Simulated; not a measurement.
# Cu2P2Na4, a composed functional: a self-consistent calculation at fixed positions

Program: an electronic-structure code (development build), plane waves with its own PAW datasets. The cell is a slab in vacuum. It was generated, and needn't be a real material.

## Input

Lengths are in Å, energies in eV and positions fractional. Keys for the starting density, mixing and convergence are left out.

```yaml
crystal:
  lattice:
    - [5.673866, 0.0, 0.0]
    - [1.22743, -5.493242, 0.0]
    - [0.0, 0.0, 21.02029019]
  atoms:
    - { symbol: Cu, position: [0.48096, 0.499106, 0.53018736], spin: 1.0 }
    - { symbol: Cu, position: [0.501191, 0.501907, 0.4043712], spin: 1.0 }
    - { symbol: P, position: [0.750855, 0.248905, 0.46638084] }
    - { symbol: P, position: [0.233719, 0.759098, 0.59285942] }
    - { symbol: Na, position: [0.970365, 0.687425, 0.46961567] }
    - { symbol: Na, position: [0.017171, 0.3305, 0.5940982] }
    - { symbol: Na, position: [0.677654, 0.984183, 0.5956288] }
    - { symbol: Na, position: [0.303012, 0.041146, 0.47382445] }
kpoints:
  mp_grid: { grid: [3, 4, 1], shift: [0.5, 0.0, 0.0] }
magnetization:
  spin_polarized: true
scf:
  occupations: { method: fermi_dirac }
hamiltonian:
  pseudopotentials: { kind: paw }
  xc: { exchange: pbe, correlation: pbe }
efield:
  axis: 3
  dipole_correction: true
  amplitude: 0.046
basis:
  ecutwfc: 420
```

## Result

- Free energy: -20707.2625 eV per cell, -2588.4078 eV per atom (its zero depends on the PAW datasets)
- Energy extrapolated to zero smearing: -20707.2436 eV per cell
- Valence electrons: 84
- k-points at the start of the run: 7
- Spin: collinear, with every site's spin moment under 0.01 μB

Electrons near each atom are the smooth valence density's integral over a sphere (radii in Å: Cu 1.40, P 1.39, Na 1.40). The spheres may overlap, only waves up to 11 Å⁻¹ are summed, and the values aren't ionic charges.

| Atom | Electrons |
|---|---|
| Cu 1 | 18.63 |
| Cu 2 | 18.31 |
| P 3 | 4.48 |
| P 4 | 4.34 |
| Na 5 | 8.26 |
| Na 6 | 8.22 |
| Na 7 | 8.21 |
| Na 8 | 8.26 |

Long-wave Fourier components of the smooth valence density, as its integral over the cell times exp(-iG·r), in electrons:

| h k l | d, Å | Re | Im |
|---|---|---|---|
| 0 0 1 | 21.020 | -75.3 | 1.41 |
| 0 0 2 | 10.510 | 52.7 | -2.07 |
| 0 0 3 | 7.007 | -24.5 | 1.76 |
| 1 0 0 | 5.537 | -24.7 | -1.80 |
| 0 1 0 | 5.493 | -25.8 | -0.63 |
| 1 0 1 | 5.355 | 21.2 | 10.3 |
| 1 0 -1 | 5.355 | 23.0 | -5.86 |
| 0 1 1 | 5.315 | 24.6 | 8.51 |
| 0 1 -1 | 5.315 | 21.7 | -7.86 |
| 0 0 4 | 5.255 | 0.31 | -0.87 |
| 1 0 2 | 4.899 | -13.7 | -15.2 |
| 1 0 -2 | 4.899 | -17.0 | 8.46 |
| 0 1 2 | 4.868 | -18.9 | -11.5 |
| 0 1 -2 | 4.868 | -13.4 | 12.7 |

This state isn't known to be the ground state.
